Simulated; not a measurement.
# CdNi3N, PBE with spin-orbit coupling: a self-consistent calculation at fixed positions

Program: an electronic-structure code (development build), plane waves with its own PAW datasets. The cell is strained, with displaced atoms. It was generated, and needn't be a real material.

## Input

Lengths are in Å, energies in eV and positions fractional. Keys for the starting density, mixing and convergence are left out.

```yaml
crystal:
  lattice:
    - [3.758286, -0.071273, -0.043067]
    - [-0.071273, 3.687151, 0.007829]
    - [-0.043067, 0.007829, 3.826528]
  atoms:
    - { symbol: Cd, position: [0.984012, 0.999893, 0.004425] }
    - { symbol: Ni, position: [0.991666, 0.482466, 0.53101], spin: 2, spin_axis: [-0.01125, 0.00205, 0.99993] }
    - { symbol: Ni, position: [0.520904, 0.046345, 0.492897], spin: 2, spin_axis: [-0.01125, 0.00205, 0.99993] }
    - { symbol: Ni, position: [0.535254, 0.491054, 0.01018], spin: 2, spin_axis: [-0.01125, 0.00205, 0.99993] }
    - { symbol: "N", position: [0.526162, 0.450538, 0.558082] }
kpoints:
  mp_grid: { grid: [5, 5, 5], shift: [0.0, 0.5, 0.5] }
magnetization:
  noncollinear: true
  spin_orbit: true
scf:
  occupations: { method: fermi_dirac }
hamiltonian:
  pseudopotentials: { kind: paw_fr }
  xc: pbe
basis:
  ecutwfc: 420
```

## Result

- Free energy: -26159.2373 eV per cell, -5231.8475 eV per atom (its zero depends on the PAW datasets)
- Energy extrapolated to zero smearing: -26159.1951 eV per cell
- Valence electrons: 79
- k-points at the start of the run: 125
- Spin: spinor wavefunctions, with every site's spin moment under 0.01 μB

Electrons near each atom are the smooth valence density's integral over a sphere (radii in Å: Cd 1.40, Ni 1.38, N 1.02). The spheres may overlap, only waves up to 11 Å⁻¹ are summed, and the values aren't ionic charges.

| Atom | Electrons |
|---|---|
| Cd 1 | 19.15 |
| Ni 2 | 18.50 |
| Ni 3 | 19.10 |
| Ni 4 | 18.49 |
| N 5 | 5.68 |

Long-wave Fourier components of the smooth valence density, as its integral over the cell times exp(-iG·r), in electrons:

| h k l | d, Å | Re | Im |
|---|---|---|---|
| 0 0 1 | 3.826 | -2.85 | 2.22 |
| 1 0 0 | 3.756 | -2.93 | 8.20 |
| 0 1 0 | 3.685 | -3.76 | -7.90 |
| 1 0 -1 | 2.711 | 2.72 | -1.18 |
| 1 -1 0 | 2.682 | 1.78 | -5.02 |
| 0 1 1 | 2.659 | 2.76 | 1.66 |
| 1 0 1 | 2.650 | 2.55 | 3.68 |
| 0 1 -1 | 2.649 | 1.99 | 8.79 |
| 1 1 0 | 2.581 | 3.30 | 2.72 |
| 1 -1 -1 | 2.216 | 41.5 | 2.05 |
| 1 -1 1 | 2.177 | 40.9 | -1.72 |
| 1 1 -1 | 2.153 | 39.3 | -2.14 |
| 1 1 1 | 2.127 | 39.6 | -5.71 |
| 0 0 2 | 1.913 | 39.5 | -5.98 |

This state isn't known to be the ground state.
